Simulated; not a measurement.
# Sn3Ir3Tm3, PBE: a self-consistent calculation at fixed positions

Program: an electronic-structure code (development build), plane waves with its own PAW datasets. The cell is a known structure type with other elements put in, then strained and with its atoms displaced. It was generated, and needn't be a real material.

## Input

Lengths are in Å, energies in eV and positions fractional. Keys for the starting density, mixing and convergence are left out.

```yaml
crystal:
  lattice:
    - [3.891643, 6.663443, -0.023579]
    - [-3.870938, 6.651489, 0.043675]
    - [-0.032927, 0.00568, 3.805046]
  atoms:
    - { symbol: Sn, position: [0.761381, 0.24682, 0.485681] }
    - { symbol: Sn, position: [0.293632, 0.986708, 0.560022] }
    - { symbol: Sn, position: [0.014493, 0.734567, 0.490145] }
    - { symbol: Ir, position: [0.362585, 0.299289, 0.449636] }
    - { symbol: Ir, position: [0.646777, 0.692815, 0.53528] }
    - { symbol: Tm, position: [0.392282, 0.601257, 0.998475] }
    - { symbol: Tm, position: [0.60267, 0.017205, 0.019683] }
    - { symbol: Tm, position: [0.016318, 0.37785, 0.018412] }
    - { symbol: Ir, position: [0.003147, 0.029828, 0.957897] }
kpoints:
  mp_grid: { grid: [3, 3, 5], shift: [0.5, 0.0, 0.0] }
magnetization:
  spin_polarized: false
scf:
  occupations: { method: fermi_dirac }
  lower_state_search: "off"
hamiltonian:
  pseudopotentials: { kind: paw }
  xc: pbe
basis:
  ecutwfc: 420
```

## Result

- Free energy: -92617.4245 eV per cell, -10290.8249 eV per atom (its zero depends on the PAW datasets)
- Energy extrapolated to zero smearing: -92616.8340 eV per cell
- Valence electrons: 162
- k-points at the start of the run: 23
- Spin: not polarised

Electrons near each atom are the smooth valence density's integral over a sphere (radii in Å: Sn 1.40, Ir 1.40, Tm 1.40). The spheres may overlap, only waves up to 11 Å⁻¹ are summed, and the values aren't ionic charges.

| Atom | Electrons |
|---|---|
| Sn 1 | 12.44 |
| Sn 2 | 12.52 |
| Sn 3 | 12.24 |
| Ir 4 | 15.98 |
| Ir 5 | 15.89 |
| Tm 6 | 20.88 |
| Tm 7 | 21.02 |
| Tm 8 | 20.92 |
| Ir 9 | 16.14 |

Long-wave Fourier components of the smooth valence density, as the integral over the cell of the density times exp(-iG·r), in electrons:

| h k l | d, Å | Re | Im |
|---|---|---|---|
| 1 0 0 | 6.715 | -6.34 | -3.08 |
| 0 1 0 | 6.696 | 5.20 | -6.46 |
| 1 1 0 | 6.657 | -2.21 | -1.23 |
| 1 -1 0 | 3.881 | -2.20 | 23.0 |
| 2 1 0 | 3.858 | 4.09 | -18.6 |
| 1 2 0 | 3.848 | 0.10 | 16.5 |
| 0 0 1 | 3.805 | 12.9 | 0.11 |
| 2 0 0 | 3.357 | 23.4 | 0.98 |
| 0 2 0 | 3.348 | 5.80 | -8.44 |
| 0 1 1 | 3.332 | -6.23 | -0.57 |
| 1 0 -1 | 3.329 | 6.44 | -4.85 |
| 2 2 0 | 3.329 | 13.8 | -1.24 |
| 1 1 1 | 3.308 | 15.4 | 4.57 |
| 1 1 -1 | 3.299 | -3.58 | -5.66 |

This state isn't known to be the ground state. Spin polarisation was switched off, and a magnetic state may lie much lower.
